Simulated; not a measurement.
# Au2BaP2, r2SCAN: a self-consistent calculation at fixed positions

Program: an electronic-structure code (development build), plane waves with its own PAW datasets. The cell is a known structure type with other elements put in, then strained and with its atoms displaced. It was generated, and needn't be a real material.

## Input

Lengths are in Å, energies in eV and positions fractional. Keys for the starting density, mixing and convergence are left out.

```yaml
crystal:
  lattice:
    - [0.047055, 4.007647, 0.009786]
    - [4.070097, 0.047055, 0.070252]
    - [1.944765, 2.011497, -6.650762]
  atoms:
    - { symbol: Au, position: [0.766688, 0.242962, 0.498392] }
    - { symbol: Au, position: [0.264876, 0.693596, 0.518728] }
    - { symbol: Ba, position: [0.954824, 0.000294, 0.022816] }
    - { symbol: P, position: [0.382484, 0.359488, 0.308351] }
    - { symbol: P, position: [0.646805, 0.681541, 0.698842] }
kpoints:
  mp_grid: { grid: [5, 5, 3], shift: [0.5, 0.0, 0.0] }
magnetization:
  spin_polarized: false
scf:
  occupations: { method: fermi_dirac }
  lower_state_search: "off"
hamiltonian:
  pseudopotentials: { kind: paw }
  xc: r2scan
basis:
  ecutwfc: 500
```

## Result

- Free energy: -33810.6698 eV per cell, -6762.1340 eV per atom (its zero depends on the PAW datasets)
- Energy extrapolated to zero smearing: -33810.6283 eV per cell
- Valence electrons: 58
- k-points at the start of the run: 38
- Spin: not polarised

Electrons near each atom are the smooth valence density's integral over a sphere (radii in Å: Au 1.40, Ba 1.40, P 1.39). The spheres may overlap, only waves up to 11 Å⁻¹ are summed, and the values aren't ionic charges.

| Atom | Electrons |
|---|---|
| Au 1 | 18.29 |
| Au 2 | 18.34 |
| Ba 3 | 7.35 |
| P 4 | 5.03 |
| P 5 | 4.97 |

Long-wave Fourier components of the smooth valence density, as its integral over the cell times exp(-iG·r), in electrons:

| h k l | d, Å | Re | Im |
|---|---|---|---|
| 0 0 1 | 6.688 | -29.1 | 0.78 |
| 0 1 0 | 3.929 | -2.21 | -0.51 |
| 0 1 1 | 3.855 | 3.99 | 0.17 |
| 1 0 0 | 3.843 | 1.12 | 1.73 |
| 1 0 1 | 3.834 | 3.85 | 0.76 |
| 0 0 2 | 3.344 | 25.5 | -3.71 |
| 0 1 -1 | 3.057 | 12.0 | 1.45 |
| 1 0 -1 | 2.986 | 4.55 | 1.24 |
| 1 0 2 | 2.974 | 3.87 | 0.13 |
| 0 1 2 | 2.955 | 5.61 | -1.51 |
| 1 1 1 | 2.888 | -16.2 | -1.45 |
| 1 -1 0 | 2.822 | -15.0 | 7.44 |
| 1 1 0 | 2.678 | 22.6 | 2.97 |
| 1 1 2 | 2.626 | 22.2 | 0.12 |

This state isn't known to be the ground state.
